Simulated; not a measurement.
# Ba2CaOsO6, PBE: a self-consistent calculation at fixed positions

Program: an electronic-structure code (development build), plane waves with its own PAW datasets. The cell matches entry 1529019 of the Crystallography Open Database, at 1.038 times its volume per atom.

## Input

Lengths are in Å, energies in eV and positions fractional. Keys for the starting density, mixing and convergence are left out.

```yaml
crystal:
  lattice:
    - [0.0, 4.231953, 4.231953]
    - [4.231953, 0.0, 4.231953]
    - [4.231953, 4.231953, 0.0]
  atoms:
    - { symbol: Ba, position: [0.25, 0.25, 0.25] }
    - { symbol: Ba, position: [0.75, 0.75, 0.75] }
    - { symbol: Ca, position: [0.5, 0.5, 0.5] }
    - { symbol: Os, position: [0.0, 0.0, 0.0] }
    - { symbol: O, position: [0.767, 0.233, 0.233] }
    - { symbol: O, position: [0.233, 0.767, 0.233] }
    - { symbol: O, position: [0.233, 0.767, 0.767] }
    - { symbol: O, position: [0.767, 0.233, 0.767] }
    - { symbol: O, position: [0.233, 0.233, 0.767] }
    - { symbol: O, position: [0.767, 0.767, 0.233] }
kpoints:
  mp_grid: { grid: [4, 4, 4], shift: [0.0, 0.0, 0.0] }
magnetization:
  spin_polarized: false
scf:
  occupations: { method: fermi_dirac }
  lower_state_search: "off"
hamiltonian:
  pseudopotentials: { kind: paw }
  xc: pbe
basis:
  ecutwfc: 420
```

## Result

- Free energy: -28513.1021 eV per cell, -2851.3102 eV per atom (its zero depends on the PAW datasets)
- Energy extrapolated to zero smearing: -28512.9893 eV per cell
- Valence electrons: 82
- k-points at the start of the run: 8
- Spin: not polarised

Electrons near each atom are the smooth valence density's integral over a sphere (radii in Å: Ba 1.40, Ca 1.40, Os 1.40, O 0.95). The spheres may overlap, only waves up to 11 Å⁻¹ are summed, and the values aren't ionic charges.

| Atom | Electrons |
|---|---|
| Ba 1 | 7.34 |
| Ba 2 | 7.34 |
| Ca 3 | 8.83 |
| Os 4 | 15.39 |
| O 5 | 5.66 |
| O 6 | 5.66 |
| O 7 | 5.66 |
| O 8 | 5.66 |
| O 9 | 5.66 |
| O 10 | 5.66 |

Long-wave Fourier components of the smooth valence density, as its integral over the cell times exp(-iG·r), in electrons:

| h k l | d, Å | Re | Im |
|---|---|---|---|
| 0 0 1 | 4.887 | 8.16 | 0.00 |
| 0 1 0 | 4.887 | 8.16 | 0.00 |
| 1 0 0 | 4.887 | 8.16 | 0.00 |
| 1 1 1 | 4.887 | 8.16 | 0.00 |
| 0 1 1 | 4.232 | 18.4 | 0.00 |
| 1 0 1 | 4.232 | 18.4 | 0.00 |
| 1 1 0 | 4.232 | 18.4 | 0.00 |
| 0 1 -1 | 2.992 | 12.6 | 0.00 |
| 1 0 -1 | 2.992 | 12.6 | 0.00 |
| 1 1 2 | 2.992 | 12.6 | 0.00 |
| 1 2 1 | 2.992 | 12.6 | 0.00 |
| 1 -1 0 | 2.992 | 12.6 | 0.00 |
| 2 1 1 | 2.992 | 12.6 | 0.00 |
| 0 1 2 | 2.552 | 1.65 | 0.00 |

This state isn't known to be the ground state.
